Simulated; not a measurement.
# Cr2F6, PBE: a self-consistent calculation at fixed positions

Program: an electronic-structure code (development build), plane waves with its own PAW datasets. The cell is strained, with displaced atoms. It was generated, and needn't be a real material.

## Input

Lengths are in Å, energies in eV and positions fractional. Keys for the starting density, mixing and convergence are left out.

```yaml
crystal:
  lattice:
    - [4.717646, -0.279073, -0.030734]
    - [-2.466982, 1.499757, 4.334074]
    - [2.600507, -4.441109, 0.055651]
  atoms:
    - { symbol: Cr, position: [0.019707, 0.003223, 0.984411], spin: 3.0 }
    - { symbol: Cr, position: [0.497039, 0.496285, 0.491023], spin: -3.0 }
    - { symbol: F, position: [0.863418, 0.741819, 0.254892] }
    - { symbol: F, position: [0.248122, 0.753257, 0.626793] }
    - { symbol: F, position: [0.619132, 0.747145, 0.883312] }
    - { symbol: F, position: [0.122511, 0.25606, 0.750175] }
    - { symbol: F, position: [0.737632, 0.238818, 0.372831] }
    - { symbol: F, position: [0.381346, 0.244361, 0.116292] }
kpoints:
  mp_grid: { grid: [5, 4, 5], shift: [0.5, 0.0, 0.0] }
magnetization:
  spin_polarized: true
scf:
  occupations: { method: fermi_dirac }
hamiltonian:
  pseudopotentials: { kind: paw }
  xc: pbe
basis:
  ecutwfc: 420
```

## Result

- Free energy: -11609.2159 eV per cell, -1451.1520 eV per atom (its zero depends on the PAW datasets)
- Energy extrapolated to zero smearing: -11609.2156 eV per cell
- Valence electrons: 70
- k-points at the start of the run: 51
- Spin: collinear
- Total spin moment of the cell: about 0.0 μB

Electrons near each atom are the smooth valence density's integral over a sphere (radii in Å: Cr 1.40, F 0.96). The spheres may overlap, only waves up to 11 Å⁻¹ are summed, and the values aren't ionic charges. The spin moments are the program's own, from other spheres that don't overlap.

| Atom | Electrons | Spin moment, μB |
|---|---|---|
| Cr 1 | 14.73 | 2.15 |
| Cr 2 | 14.93 | -2.12 |
| F 3 | 6.80 | -0.04 |
| F 4 | 6.83 | 0.01 |
| F 5 | 6.74 | 0.02 |
| F 6 | 6.80 | -0.02 |
| F 7 | 6.79 | -0.01 |
| F 8 | 6.78 | 0.03 |

Long-wave Fourier components of the smooth valence density, as its integral over the cell times exp(-iG·r), in electrons:

| h k l | d, Å | Re | Im |
|---|---|---|---|
| 0 1 0 | 4.340 | 0.11 | -0.46 |
| 0 0 1 | 4.106 | 0.36 | 0.45 |
| 1 -1 1 | 4.106 | -0.18 | -0.59 |
| 1 0 0 | 3.731 | -1.06 | -1.08 |
| 1 0 1 | 3.611 | 25.6 | 1.14 |
| 0 1 -1 | 3.520 | 24.2 | -1.38 |
| 1 -1 0 | 3.408 | 24.0 | -1.21 |
| 0 1 1 | 2.635 | 12.7 | 0.87 |
| 1 -2 1 | 2.599 | 13.5 | -0.24 |
| 1 -1 2 | 2.572 | 3.43 | 1.82 |
| 1 1 0 | 2.471 | 11.7 | -0.70 |
| 2 -1 1 | 2.347 | 2.28 | -0.72 |
| 1 0 -1 | 2.321 | 1.16 | -2.68 |
| 1 0 2 | 2.235 | -21.9 | -0.93 |

This state isn't known to be the ground state.
